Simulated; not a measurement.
# Sb6Cu2Hf4, PBEsol: a self-consistent calculation at fixed positions

Program: an electronic-structure code (development build), plane waves with its own PAW datasets. The cell is strained, with displaced atoms. It was generated, and needn't be a real material.

## Input

Lengths are in Å, energies in eV and positions fractional. Keys for the starting density, mixing and convergence are left out.

```yaml
crystal:
  lattice:
    - [7.925414, -0.052922, -0.226233]
    - [-0.026461, 3.701005, -0.004735]
    - [-0.24791, -0.010377, 8.698628]
  atoms:
    - { symbol: Sb, position: [0.23631, 0.468255, 0.9867] }
    - { symbol: Sb, position: [0.742953, 0.487084, 0.980191] }
    - { symbol: Cu, position: [0.01814, 0.029596, 0.024832], spin: 1.0 }
    - { symbol: Cu, position: [0.516797, 0.977953, 0.011218], spin: 1.0 }
    - { symbol: Hf, position: [0.984866, 0.497939, 0.735552] }
    - { symbol: Hf, position: [0.488854, 0.493556, 0.716328] }
    - { symbol: Hf, position: [0.266449, 0.066451, 0.262251] }
    - { symbol: Hf, position: [0.753072, 0.023353, 0.257916] }
    - { symbol: Sb, position: [0.98661, 0.480925, 0.363013] }
    - { symbol: Sb, position: [0.511498, 0.481912, 0.377466] }
    - { symbol: Sb, position: [0.261941, 0.986228, 0.627561] }
    - { symbol: Sb, position: [0.750846, 0.035012, 0.611474] }
kpoints:
  mp_grid: { grid: [3, 5, 2], shift: [0.0, 0.0, 0.0] }
magnetization:
  spin_polarized: true
scf:
  occupations: { method: fermi_dirac }
hamiltonian:
  pseudopotentials: { kind: paw }
  xc: pbesol
basis:
  ecutwfc: 420
```

## Result

- Free energy: -114020.8079 eV per cell, -9501.7340 eV per atom (its zero depends on the PAW datasets)
- Energy extrapolated to zero smearing: -114020.7031 eV per cell
- Valence electrons: 232
- k-points at the start of the run: 16
- Spin: collinear, with every site's spin moment under 0.01 μB

Electrons near each atom are the smooth valence density's integral over a sphere (radii in Å: Sb 1.40, Cu 1.40, Hf 1.40). The spheres may overlap, only waves up to 11 Å⁻¹ are summed, and the values aren't ionic charges.

| Atom | Electrons |
|---|---|
| Sb 1 | 13.29 |
| Sb 2 | 13.30 |
| Cu 3 | 18.65 |
| Cu 4 | 18.56 |
| Hf 5 | 23.99 |
| Hf 6 | 24.11 |
| Hf 7 | 24.00 |
| Hf 8 | 24.11 |
| Sb 9 | 13.32 |
| Sb 10 | 13.40 |
| Sb 11 | 13.36 |
| Sb 12 | 13.34 |

Long-wave Fourier components of the smooth valence density, as its integral over the cell times exp(-iG·r), in electrons:

| h k l | d, Å | Re | Im |
|---|---|---|---|
| 0 0 1 | 8.688 | 14.2 | -3.09 |
| 1 0 0 | 7.915 | -2.52 | 2.80 |
| 1 0 -1 | 6.025 | 3.49 | -1.06 |
| 1 0 1 | 5.692 | 5.92 | -2.25 |
| 0 0 2 | 4.344 | -27.0 | -9.86 |
| 2 0 0 | 3.958 | 9.83 | 3.74 |
| 1 0 -2 | 3.903 | 0.39 | -1.43 |
| 1 0 2 | 3.720 | -3.85 | 3.24 |
| 0 1 0 | 3.701 | 8.63 | -19.3 |
| 2 0 -1 | 3.682 | 10.9 | -54.1 |
| 2 0 1 | 3.526 | 5.08 | 29.5 |
| 0 1 -1 | 3.409 | 23.7 | 50.7 |
| 0 1 1 | 3.401 | 3.11 | -50.5 |
| 1 -1 0 | 3.370 | 0.85 | 3.03 |

This state isn't known to be the ground state.
